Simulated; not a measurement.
# S4Cs2Pd3, a composed functional: a self-consistent calculation at fixed positions

Program: an electronic-structure code (development build), plane waves with its own PAW datasets. The cell is a slab in vacuum. It was generated, and needn't be a real material.

## Input

Lengths are in Å, energies in eV and positions fractional. Keys for the starting density, mixing and convergence are left out.

```yaml
crystal:
  lattice:
    - [7.561312, 0.0, 0.0]
    - [0.915123, -5.993092, 0.0]
    - [0.0, 0.0, 14.681761]
  atoms:
    - { symbol: S, position: [0.388032, 0.565784, 0.192218] }
    - { symbol: S, position: [0.470224, 0.006298, 0.309375] }
    - { symbol: S, position: [0.793628, 0.727423, 0.024185] }
    - { symbol: S, position: [0.994778, 0.652343, 0.246562] }
    - { symbol: Cs, position: [0.813996, 0.200726, 0.173296] }
    - { symbol: Cs, position: [0.378972, 0.078468, 0.038579] }
    - { symbol: Pd, position: [0.243043, 0.355465, 0.278362] }
    - { symbol: Pd, position: [0.220548, 0.894553, 0.283009] }
    - { symbol: Pd, position: [0.085094, 0.633448, 0.123358] }
kpoints:
  mp_grid: { grid: [3, 3, 1], shift: [0.5, 0.5, 0.0] }
magnetization:
  spin_polarized: false
scf:
  occupations: { method: fermi_dirac, width: 0.0621 }
  lower_state_search: "off"
hamiltonian:
  pseudopotentials: { kind: paw }
  xc: { exchange: { rpbe: 0.77, rpw86: 0.23 }, correlation: lda }
basis:
  ecutwfc: 420
```

## Result

- Free energy: -36332.9758 eV per cell, -4036.9973 eV per atom (its zero depends on the PAW datasets)
- Energy extrapolated to zero smearing: -36332.9348 eV per cell
- Valence electrons: 96
- k-points at the start of the run: 5
- Spin: not polarised

Electrons near each atom are the smooth valence density's integral over a sphere (radii in Å: S 1.32, Cs 1.40, Pd 1.40). The spheres may overlap, only waves up to 11 Å⁻¹ are summed, and the values aren't ionic charges.

| Atom | Electrons |
|---|---|
| S 1 | 5.37 |
| S 2 | 5.35 |
| S 3 | 5.10 |
| S 4 | 5.92 |
| Cs 5 | 6.71 |
| Cs 6 | 6.69 |
| Pd 7 | 17.32 |
| Pd 8 | 17.38 |
| Pd 9 | 17.65 |

Long-wave Fourier components of the smooth valence density, as its integral over the cell times exp(-iG·r), in electrons:

| h k l | d, Å | Re | Im |
|---|---|---|---|
| 0 0 1 | 14.682 | 23.8 | -74.0 |
| 1 0 0 | 7.475 | 13.2 | -38.5 |
| 0 0 2 | 7.341 | -36.0 | -15.2 |
| 1 0 1 | 6.661 | -28.3 | -8.50 |
| 1 0 -1 | 6.661 | 43.9 | 14.5 |
| 0 1 0 | 5.993 | -3.30 | 10.8 |
| 0 1 1 | 5.549 | -0.54 | 12.7 |
| 0 1 -1 | 5.549 | -11.9 | 4.47 |
| 1 0 2 | 5.237 | 0.64 | 15.5 |
| 1 0 -2 | 5.237 | -11.6 | 41.6 |
| 1 1 0 | 5.064 | -11.4 | 16.4 |
| 0 0 3 | 4.894 | 8.47 | 17.5 |
| 1 1 1 | 4.787 | 6.07 | 13.5 |
| 1 1 -1 | 4.787 | -18.7 | 7.66 |

This state isn't known to be the ground state.
